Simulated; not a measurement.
# Hg2I2, r2SCAN: a self-consistent calculation at fixed positions

Program: an electronic-structure code (development build), plane waves with its own PAW datasets. The cell is a slab in vacuum. It was generated, and needn't be a real material.

## Input

Lengths are in Å, energies in eV and positions fractional. Keys for the starting density, mixing and convergence are left out.

```yaml
crystal:
  lattice:
    - [6.66122, 0.0, 0.0]
    - [-0.106032, -6.86895, 0.0]
    - [0.0, 0.0, 18.49291029]
  atoms:
    - { symbol: Hg, position: [0.82032, 0.993094, 0.45963561] }
    - { symbol: Hg, position: [0.440802, 0.478069, 0.53008113] }
    - { symbol: I, position: [0.43852, 0.966237, 0.5403644] }
    - { symbol: I, position: [0.775737, 0.52178, 0.48187686] }
kpoints:
  mp_grid: { grid: [3, 3, 1], shift: [0.0, 0.0, 0.0] }
magnetization:
  spin_polarized: false
scf:
  occupations: { method: gaussian, width: 0.2833 }
  lower_state_search: "off"
hamiltonian:
  pseudopotentials: { kind: paw }
  xc: r2scan
efield:
  axis: 3
  dipole_correction: true
  amplitude: -0.109
basis:
  ecutwfc: 500
```

## Result

- Free energy: -42709.9593 eV per cell, -10677.4898 eV per atom (its zero depends on the PAW datasets)
- Energy extrapolated to zero smearing: -42709.8823 eV per cell
- Valence electrons: 74
- k-points at the start of the run: 5
- Spin: not polarised

Electrons near each atom are the smooth valence density's integral over a sphere (radii in Å: Hg 1.40, I 1.40). The spheres may overlap, only waves up to 11 Å⁻¹ are summed, and the values aren't ionic charges.

| Atom | Electrons |
|---|---|
| Hg 1 | 18.47 |
| Hg 2 | 18.58 |
| I 3 | 15.02 |
| I 4 | 15.17 |

Long-wave Fourier components of the smooth valence density, as its integral over the cell times exp(-iG·r), in electrons:

| h k l | d, Å | Re | Im |
|---|---|---|---|
| 0 0 1 | 18.493 | -71.3 | 1.08 |
| 0 0 2 | 9.246 | 63.5 | -1.97 |
| 0 1 0 | 6.869 | 0.22 | 3.58 |
| 1 0 0 | 6.660 | -20.5 | 18.9 |
| 0 1 1 | 6.439 | 0.51 | -5.82 |
| 0 1 -1 | 6.439 | 0.35 | -1.04 |
| 1 0 1 | 6.266 | 28.0 | -27.1 |
| 1 0 -1 | 6.266 | 11.5 | -9.62 |
| 0 0 3 | 6.164 | -52.2 | 2.54 |
| 0 1 2 | 5.514 | -2.40 | 7.55 |
| 0 1 -2 | 5.514 | -2.03 | -1.55 |
| 1 0 2 | 5.404 | -33.1 | 33.0 |
| 1 0 -2 | 5.404 | -2.08 | 0.42 |
| 1 -1 0 | 4.819 | 9.77 | 2.32 |

This state isn't known to be the ground state.
